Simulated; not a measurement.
# Cd2H7N2F2, PBE: a self-consistent calculation at fixed positions

Program: an electronic-structure code (development build), plane waves with its own PAW datasets. The cell is a slab in vacuum. It was generated, and needn't be a real material.

## Input

Lengths are in Å, energies in eV and positions fractional. Keys for the starting density, mixing and convergence are left out.

```yaml
crystal:
  lattice:
    - [4.747622, 0.0, 0.0]
    - [-0.065552, 4.53239, 0.0]
    - [0.0, 0.0, 14.501167]
  atoms:
    - { symbol: Cd, position: [0.996698, 0.246139, 0.126115] }
    - { symbol: Cd, position: [0.017936, 0.253297, 0.364833] }
    - { symbol: H, position: [0.463384, 0.421065, 0.12719] }
    - { symbol: H, position: [0.507742, 0.402223, 0.36579] }
    - { symbol: H, position: [0.27063, 0.723121, 0.060148] }
    - { symbol: H, position: [0.73765, 0.740258, 0.434054] }
    - { symbol: H, position: [0.680428, 0.750226, 0.055367] }
    - { symbol: H, position: [0.303788, 0.741672, 0.431321] }
    - { symbol: "N", position: [0.492632, 0.623405, 0.086039] }
    - { symbol: "N", position: [0.510725, 0.657149, 0.408843] }
    - { symbol: F, position: [0.722801, 0.998291, 0.257198] }
    - { symbol: F, position: [0.273021, 0.022541, 0.250241] }
    - { symbol: H, position: [0.99352, 0.519784, 0.244814] }
kpoints:
  mp_grid: { grid: [4, 4, 1], shift: [0.5, 0.5, 0.0] }
magnetization:
  spin_polarized: false
scf:
  occupations: { method: cold, width: 0.0602 }
  lower_state_search: "off"
hamiltonian:
  pseudopotentials: { kind: paw }
  xc: pbe
basis:
  ecutwfc: 420
```

## Result

- Free energy: -18997.6589 eV per cell, -1461.3584 eV per atom (its zero depends on the PAW datasets)
- Energy extrapolated to zero smearing: -18997.6573 eV per cell
- Valence electrons: 71
- k-points at the start of the run: 8
- Spin: not polarised

Electrons near each atom are the smooth valence density's integral over a sphere (radii in Å: Cd 1.40, H 0.66, N 1.02, F 0.96). The spheres may overlap, only waves up to 11 Å⁻¹ are summed, and the values aren't ionic charges.

| Atom | Electrons |
|---|---|
| Cd 1 | 18.49 |
| Cd 2 | 18.50 |
| H 3 | 0.79 |
| H 4 | 0.57 |
| H 5 | 0.68 |
| H 6 | 0.68 |
| H 7 | 0.73 |
| H 8 | 0.79 |
| N 9 | 5.04 |
| N 10 | 4.92 |
| F 11 | 6.58 |
| F 12 | 6.60 |
| H 13 | 0.52 |

Long-wave Fourier components of the smooth valence density, as its integral over the cell times exp(-iG·r), in electrons:

| h k l | d, Å | Re | Im |
|---|---|---|---|
| 0 0 1 | 14.501 | 0.68 | -51.7 |
| 0 0 2 | 7.251 | -10.8 | 0.68 |
| 0 0 3 | 4.834 | 3.34 | -19.3 |
| 1 0 0 | 4.747 | 20.9 | -1.60 |
| 0 1 0 | 4.532 | 4.87 | -24.7 |
| 1 0 1 | 4.511 | -0.55 | -16.3 |
| 1 0 -1 | 4.511 | 1.86 | 17.3 |
| 0 1 1 | 4.326 | -20.7 | -9.11 |
| 0 1 -1 | 4.326 | 19.6 | 6.98 |
| 1 0 2 | 3.972 | -4.32 | -0.23 |
| 1 0 -2 | 3.972 | -5.98 | 0.73 |
| 0 1 2 | 3.843 | -14.7 | 7.78 |
| 0 1 -2 | 3.843 | -13.2 | 6.76 |
| 0 0 4 | 3.625 | -22.6 | -4.83 |

This state isn't known to be the ground state.
